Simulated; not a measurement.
# In4O12B4, r2SCAN: a self-consistent calculation at fixed positions

Program: an electronic-structure code (development build), plane waves with its own PAW datasets. The cell is a slab in vacuum. It was generated, and needn't be a real material.

## Input

Lengths are in Å, energies in eV and positions fractional. Keys for the starting density, mixing and convergence are left out.

```yaml
crystal:
  lattice:
    - [4.780178, 0.0, 0.0]
    - [2.389302, 5.28364, 0.0]
    - [0.0, 0.0, 24.15696163]
  atoms:
    - { symbol: In, position: [0.953221, 0.965938, 0.35496126] }
    - { symbol: In, position: [0.543782, 0.763382, 0.52496155] }
    - { symbol: In, position: [0.231457, 0.366037, 0.44092598] }
    - { symbol: In, position: [0.857558, 0.175089, 0.60228688] }
    - { symbol: O, position: [0.704645, 0.722382, 0.35186544] }
    - { symbol: O, position: [0.286504, 0.530901, 0.51638396] }
    - { symbol: O, position: [0.286201, 0.682543, 0.40017341] }
    - { symbol: O, position: [0.90123, 0.489059, 0.56186502] }
    - { symbol: O, position: [0.772533, 0.586316, 0.44272318] }
    - { symbol: O, position: [0.354997, 0.397855, 0.60749473] }
    - { symbol: O, position: [0.165387, 0.222547, 0.36671318] }
    - { symbol: O, position: [0.790757, 0.004073, 0.52545678] }
    - { symbol: O, position: [0.190203, 0.067339, 0.47713796] }
    - { symbol: O, position: [0.776389, 0.884153, 0.64813456] }
    - { symbol: O, position: [0.727815, 0.113828, 0.43159426] }
    - { symbol: O, position: [0.303816, 0.911297, 0.59779389] }
    - { symbol: B, position: [0.591362, 0.678592, 0.39659322] }
    - { symbol: B, position: [0.187017, 0.471207, 0.56375742] }
    - { symbol: B, position: [0.900736, 0.047945, 0.47925584] }
    - { symbol: B, position: [0.498986, 0.835825, 0.64715495] }
kpoints:
  mp_grid: { grid: [4, 4, 1], shift: [0.0, 0.5, 0.0] }
magnetization:
  spin_polarized: false
scf:
  occupations: { method: fermi_dirac }
  lower_state_search: "off"
hamiltonian:
  pseudopotentials: { kind: paw }
  xc: r2scan
efield:
  axis: 3
  dipole_correction: true
basis:
  ecutwfc: 500
```

## Result

- Free energy: -29899.0497 eV per cell, -1494.9525 eV per atom (its zero depends on the PAW datasets)
- Energy extrapolated to zero smearing: -29898.9547 eV per cell
- Valence electrons: 136
- k-points at the start of the run: 8
- Spin: not polarised

Electrons near each atom are the smooth valence density's integral over a sphere (radii in Å: In 1.40, O 0.95, B 1.15). The spheres may overlap, only waves up to 11 Å⁻¹ are summed, and the values aren't ionic charges.

| Atom | Electrons |
|---|---|
| In 1 | 11.42 |
| In 2 | 11.66 |
| In 3 | 11.82 |
| In 4 | 11.46 |
| O 5 | 5.90 |
| O 6 | 5.99 |
| O 7 | 5.87 |
| O 8 | 6.01 |
| O 9 | 5.95 |
| O 10 | 5.93 |
| O 11 | 5.55 |
| O 12 | 6.00 |
| O 13 | 5.91 |
| O 14 | 5.69 |
| O 15 | 5.93 |
| O 16 | 5.85 |
| B 17 | 5.47 |
| B 18 | 6.16 |
| B 19 | 5.44 |
| B 20 | 3.42 |

Long-wave Fourier components of the smooth valence density, as the integral over the cell of the density times exp(-iG·r), in electrons:

| h k l | d, Å | Re | Im |
|---|---|---|---|
| 0 0 1 | 24.157 | -112 | -6.20 |
| 0 0 2 | 12.079 | 56.8 | 6.54 |
| 0 0 3 | 8.052 | -1.81 | -0.61 |
| 0 0 4 | 6.039 | -25.6 | -6.22 |
| 0 1 0 | 5.284 | 9.76 | 4.09 |
| 0 1 1 | 5.162 | -2.05 | -1.98 |
| 0 1 -1 | 5.162 | -7.07 | -1.88 |
| 0 1 2 | 4.841 | -9.13 | -2.83 |
| 0 1 -2 | 4.841 | -3.51 | -0.91 |
| 0 0 5 | 4.831 | 21.8 | 7.58 |
| 0 1 3 | 4.418 | 12.7 | 4.91 |
| 0 1 -3 | 4.418 | 13.2 | -0.79 |
| 1 0 0 | 4.356 | 8.06 | 3.52 |
| 1 1 0 | 4.355 | -0.64 | -0.29 |

This state isn't known to be the ground state.
